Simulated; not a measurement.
# Ca, PBE: a self-consistent calculation at fixed positions

Program: an electronic-structure code (development build), plane waves with its own PAW datasets. The system is an isolated atom, molecule or cluster in a periodic box.

## Input

Lengths are in Å, energies in eV and positions fractional. Keys for the starting density, mixing and convergence are left out.

```yaml
crystal:
  lattice:
    - [8.122145, 0.0, 0.0]
    - [0.0, 5.799442, 0.0]
    - [0.0, 0.0, 7.299943]
  atoms:
    - { symbol: Ca, position: [0.32084, 0.026741, 0.508842] }
kpoints:
  mp_grid: { grid: [1, 1, 1], shift: [0.0, 0.0, 0.0] }
magnetization:
  spin_polarized: false
scf:
  occupations: { method: fermi_dirac }
  lower_state_search: "off"
hamiltonian:
  pseudopotentials: { kind: paw }
  xc: pbe
basis:
  ecutwfc: 420
```

## Result

- Free energy: -1815.8207 eV per cell, -1815.8207 eV per atom (its zero depends on the PAW datasets)
- Energy extrapolated to zero smearing: -1815.8204 eV per cell
- Valence electrons: 10
- k-points at the start of the run: 1
- Spin: not polarised

Electrons near each atom are the smooth valence density's integral over a sphere (radii in Å: Ca 1.40). The spheres may overlap, only waves up to 11 Å⁻¹ are summed, and the values aren't ionic charges.

| Atom | Electrons |
|---|---|
| Ca 1 | 8.16 |

Long-wave Fourier components of the smooth valence density, as its integral over the cell times exp(-iG·r), in electrons:

| h k l | d, Å | Re | Im |
|---|---|---|---|
| 1 0 0 | 8.122 | -3.78 | -7.92 |
| 0 0 1 | 7.300 | -8.48 | 0.47 |
| 0 1 0 | 5.799 | 7.58 | -1.29 |
| 1 0 1 | 5.429 | 3.71 | 6.78 |
| 1 0 -1 | 5.429 | 2.94 | 7.15 |
| 1 1 0 | 4.720 | -4.11 | -5.84 |
| 1 -1 0 | 4.720 | -1.95 | -6.86 |
| 0 1 1 | 4.541 | -6.83 | 1.55 |
| 0 1 -1 | 4.541 | -6.96 | 0.79 |
| 2 0 0 | 4.061 | -4.29 | 5.30 |
| 1 1 1 | 3.963 | 4.08 | 5.16 |
| 1 1 -1 | 3.963 | 3.48 | 5.58 |
| 1 -1 1 | 3.963 | 2.15 | 6.22 |
| 1 -1 -1 | 3.963 | 1.44 | 6.41 |

This state isn't known to be the ground state.
